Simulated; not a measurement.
# Tb2O4, PBE: a self-consistent calculation at fixed positions

Program: an electronic-structure code (development build), plane waves with its own PAW datasets. The cell is a known structure type with other elements put in, at an estimated volume. It was generated, and needn't be a real material.

## Input

Lengths are in Å, energies in eV and positions fractional. Keys for the starting density, mixing and convergence are left out.

```yaml
crystal:
  lattice:
    - [2.56334422, 2.56334422, 0.0]
    - [-2.56334422, 2.56334422, 0.0]
    - [0.0, 0.0, 5.12668844]
  atoms:
    - { symbol: Tb, position: [0.0, 0.0, 0.0], spin: -6.49 }
    - { symbol: Tb, position: [0.5, 0.5, 0.5], spin: 6.49 }
    - { symbol: O, position: [0.5, 0.0, 0.25] }
    - { symbol: O, position: [0.0, 0.5, 0.75] }
    - { symbol: O, position: [0.5, 0.0, 0.75] }
    - { symbol: O, position: [0.0, 0.5, 0.25] }
kpoints:
  mp_grid: { grid: [5, 5, 4], shift: [0.5, 0.5, 0.5] }
magnetization:
  spin_polarized: true
scf:
  occupations: { method: fermi_dirac }
  lower_state_search: "off"
hamiltonian:
  pseudopotentials: { kind: paw }
  xc: pbe
basis:
  ecutwfc: 420
```

## Result

- Free energy: -22165.0423 eV per cell, -3694.1737 eV per atom (its zero depends on the PAW datasets)
- Valence electrons: 62
- Spin: collinear
- Total spin moment of the cell: about 0.0 μB

Electrons near each atom are the smooth valence density's integral over a sphere (radii in Å: Tb 1.40, O 0.95). The spheres may overlap, only waves up to 11 Å⁻¹ are summed, and the values aren't ionic charges. The spin moments are the program's own, from other spheres that don't overlap.

| Atom | Electrons | Spin moment, μB |
|---|---|---|
| Tb 1 | 17.12 | -6.23 |
| Tb 2 | 17.12 | 6.23 |
| O 3 | 5.76 | 0.00 |
| O 4 | 5.76 | 0.00 |
| O 5 | 5.76 | 0.00 |
| O 6 | 5.76 | 0.00 |

Long-wave Fourier components of the smooth valence density, as its integral over the cell times exp(-iG·r), in electrons:

| h k l | d, Å | Re | Im |
|---|---|---|---|
| 0 1 1 | 2.960 | 22.7 | 0.00 |
| 0 1 -1 | 2.960 | 22.7 | 0.00 |
| 1 0 1 | 2.960 | 22.7 | 0.00 |
| 1 0 -1 | 2.960 | 22.7 | 0.00 |
| 0 0 2 | 2.563 | 3.78 | 0.00 |
| 1 1 0 | 2.563 | 3.79 | 0.00 |
| 1 -1 0 | 2.563 | 3.79 | 0.00 |
| 0 2 0 | 1.813 | 23.4 | 0.00 |
| 1 1 2 | 1.813 | 23.4 | 0.00 |
| 1 1 -2 | 1.813 | 23.4 | 0.00 |
| 1 -1 2 | 1.813 | 23.4 | 0.00 |
| 1 -1 -2 | 1.813 | 23.4 | 0.00 |
| 2 0 0 | 1.813 | 23.4 | 0.00 |
| 0 1 3 | 1.546 | 9.58 | 0.00 |

This state isn't known to be the ground state. An open f shell has many self-consistent states, and a run often ends in a higher one.
